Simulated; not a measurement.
# O16Ga4P4, a composed functional: a self-consistent calculation at fixed positions

Program: an electronic-structure code (development build), plane waves with its own PAW datasets. The cell is a slab in vacuum. It was generated, and needn't be a real material.

## Input

Lengths are in Å, energies in eV and positions fractional. Keys for the starting density, mixing and convergence are left out.

```yaml
crystal:
  lattice:
    - [6.979373, 0.0, 0.0]
    - [0.020544, -6.767812, 0.0]
    - [0.0, 0.0, 23.1103196]
  atoms:
    - { symbol: O, position: [0.29987, 0.815031, 0.37012372] }
    - { symbol: O, position: [0.799056, 0.845648, 0.5118178] }
    - { symbol: O, position: [0.90622, 0.318141, 0.38396614] }
    - { symbol: O, position: [0.376432, 0.330781, 0.53449657] }
    - { symbol: O, position: [0.306296, 0.182843, 0.38382362] }
    - { symbol: O, position: [0.792064, 0.200545, 0.53459159] }
    - { symbol: O, position: [0.89235, 0.683354, 0.36780106] }
    - { symbol: O, position: [0.400853, 0.705047, 0.51650172] }
    - { symbol: O, position: [0.020853, 0.033758, 0.47112339] }
    - { symbol: O, position: [0.534961, 0.054919, 0.63219894] }
    - { symbol: O, position: [0.67473, 0.532162, 0.42848637] }
    - { symbol: O, position: [0.144127, 0.555424, 0.57854841] }
    - { symbol: O, position: [0.53474, 0.967444, 0.42879888] }
    - { symbol: O, position: [0.041554, 0.98876, 0.57664738] }
    - { symbol: O, position: [0.140196, 0.486718, 0.47448824] }
    - { symbol: O, position: [0.635038, 0.512117, 0.62256314] }
    - { symbol: Ga, position: [0.582961, 0.769444, 0.46638009] }
    - { symbol: Ga, position: [0.10302, 0.781071, 0.62286377] }
    - { symbol: Ga, position: [0.101817, 0.270545, 0.42732616] }
    - { symbol: Ga, position: [0.586136, 0.286409, 0.58573685] }
    - { symbol: P, position: [0.430551, 0.997381, 0.37441867] }
    - { symbol: P, position: [0.901527, 0.018438, 0.52699191] }
    - { symbol: P, position: [0.788948, 0.518265, 0.37883165] }
    - { symbol: P, position: [0.2602, 0.512543, 0.52639436] }
kpoints:
  mp_grid: { grid: [3, 3, 1], shift: [0.5, 0.5, 0.0] }
magnetization:
  spin_polarized: false
scf:
  occupations: { method: fermi_dirac }
  lower_state_search: "off"
hamiltonian:
  pseudopotentials: { kind: paw }
  xc: { exchange: r2scan, correlation: pbe }
efield:
  axis: 3
  dipole_correction: true
  amplitude: -0.032
basis:
  ecutwfc: 500
```

## Result

- Free energy: -27285.0165 eV per cell, -1136.8757 eV per atom (its zero depends on the PAW datasets)
- Energy extrapolated to zero smearing: -27284.7716 eV per cell
- Valence electrons: 168
- k-points at the start of the run: 5
- Spin: not polarised

Electrons near each atom are the smooth valence density's integral over a sphere (radii in Å: O 0.95, Ga 1.40, P 1.39). The spheres may overlap, only waves up to 11 Å⁻¹ are summed, and the values aren't ionic charges.

| Atom | Electrons |
|---|---|
| O 1 | 5.77 |
| O 2 | 6.12 |
| O 3 | 5.97 |
| O 4 | 6.03 |
| O 5 | 5.96 |
| O 6 | 6.05 |
| O 7 | 6.01 |
| O 8 | 5.91 |
| O 9 | 5.93 |
| O 10 | 5.38 |
| O 11 | 6.07 |
| O 12 | 6.02 |
| O 13 | 6.18 |
| O 14 | 5.99 |
| O 15 | 6.05 |
| O 16 | 5.47 |
| Ga 17 | 13.70 |
| Ga 18 | 12.18 |
| Ga 19 | 13.21 |
| Ga 20 | 12.92 |
| P 21 | 8.60 |
| P 22 | 11.01 |
| P 23 | 9.78 |
| P 24 | 10.19 |

Long-wave Fourier components of the smooth valence density, as its integral over the cell times exp(-iG·r), in electrons:

| h k l | d, Å | Re | Im |
|---|---|---|---|
| 0 0 1 | 23.110 | -143 | -4.06 |
| 0 0 2 | 11.555 | 81.7 | 5.61 |
| 0 0 3 | 7.703 | -15.0 | -4.23 |
| 1 0 0 | 6.979 | -0.42 | -1.45 |
| 0 1 0 | 6.768 | 0.21 | 1.77 |
| 1 0 1 | 6.681 | -0.50 | -3.48 |
| 1 0 -1 | 6.681 | 1.69 | 4.69 |
| 0 1 1 | 6.495 | -1.21 | -0.16 |
| 0 1 -1 | 6.495 | 1.56 | -0.69 |
| 1 0 2 | 5.974 | 0.15 | 7.03 |
| 1 0 -2 | 5.974 | -2.53 | -4.11 |
| 0 1 2 | 5.840 | 0.80 | -1.51 |
| 0 1 -2 | 5.840 | -2.28 | -1.97 |
| 0 0 4 | 5.778 | -27.6 | 1.81 |

This state isn't known to be the ground state.
